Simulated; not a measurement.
# Br2F2Hf2, PBE: a self-consistent calculation at fixed positions

Program: an electronic-structure code (development build), plane waves with its own PAW datasets. The cell is a known structure type with other elements put in, then strained and with its atoms displaced. It was generated, and needn't be a real material.

## Input

Lengths are in Å, energies in eV and positions fractional. Keys for the starting density, mixing and convergence are left out.

```yaml
crystal:
  lattice:
    - [4.158039, 0.002562, 0.00032]
    - [0.002216, 3.599095, 0.001072]
    - [0.000673, 0.002602, 8.735358]
  atoms:
    - { symbol: Br, position: [0.268598, 0.295532, 0.305277] }
    - { symbol: Br, position: [0.82492, 0.785148, 0.669828] }
    - { symbol: F, position: [0.212123, 0.265694, 0.931057] }
    - { symbol: F, position: [0.734689, 0.781013, 0.035818] }
    - { symbol: Hf, position: [0.255179, 0.754902, 0.074401] }
    - { symbol: Hf, position: [0.778077, 0.199578, 0.886924] }
kpoints:
  mp_grid: { grid: [4, 5, 2], shift: [0.0, 0.0, 0.5] }
magnetization:
  spin_polarized: false
scf:
  occupations: { method: fermi_dirac }
hamiltonian:
  pseudopotentials: { kind: paw }
  xc: pbe
basis:
  ecutwfc: 420
```

## Result

- Free energy: -38626.1247 eV per cell, -6437.6874 eV per atom (its zero depends on the PAW datasets)
- Energy extrapolated to zero smearing: -38626.0770 eV per cell
- Valence electrons: 80
- k-points at the start of the run: 20
- Spin: not polarised

Electrons near each atom are the smooth valence density's integral over a sphere (radii in Å: Br 1.40, F 0.96, Hf 1.40). The spheres may overlap, only waves up to 11 Å⁻¹ are summed, and the values aren't ionic charges.

| Atom | Electrons |
|---|---|
| Br 1 | 6.14 |
| Br 2 | 6.22 |
| F 3 | 6.90 |
| F 4 | 6.87 |
| Hf 5 | 24.33 |
| Hf 6 | 24.68 |

Long-wave Fourier components of the smooth valence density, as its integral over the cell times exp(-iG·r), in electrons:

| h k l | d, Å | Re | Im |
|---|---|---|---|
| 0 0 1 | 8.735 | 47.9 | 5.84 |
| 0 0 2 | 4.368 | 19.1 | 4.99 |
| 1 0 0 | 4.158 | 5.26 | -0.62 |
| 1 0 1 | 3.755 | -22.6 | 2.57 |
| 1 0 -1 | 3.754 | 26.7 | -8.05 |
| 0 1 0 | 3.599 | 6.97 | 0.97 |
| 0 1 1 | 3.328 | 22.7 | 7.67 |
| 0 1 -1 | 3.327 | -11.8 | -1.64 |
| 1 0 2 | 3.012 | -20.9 | -2.11 |
| 1 0 -2 | 3.011 | 20.8 | -9.02 |
| 0 0 3 | 2.912 | 4.35 | 0.66 |
| 0 1 2 | 2.778 | 40.2 | 12.2 |
| 0 1 -2 | 2.777 | -36.3 | 6.17 |
| 1 1 0 | 2.723 | 18.5 | 3.47 |

This state isn't known to be the ground state.
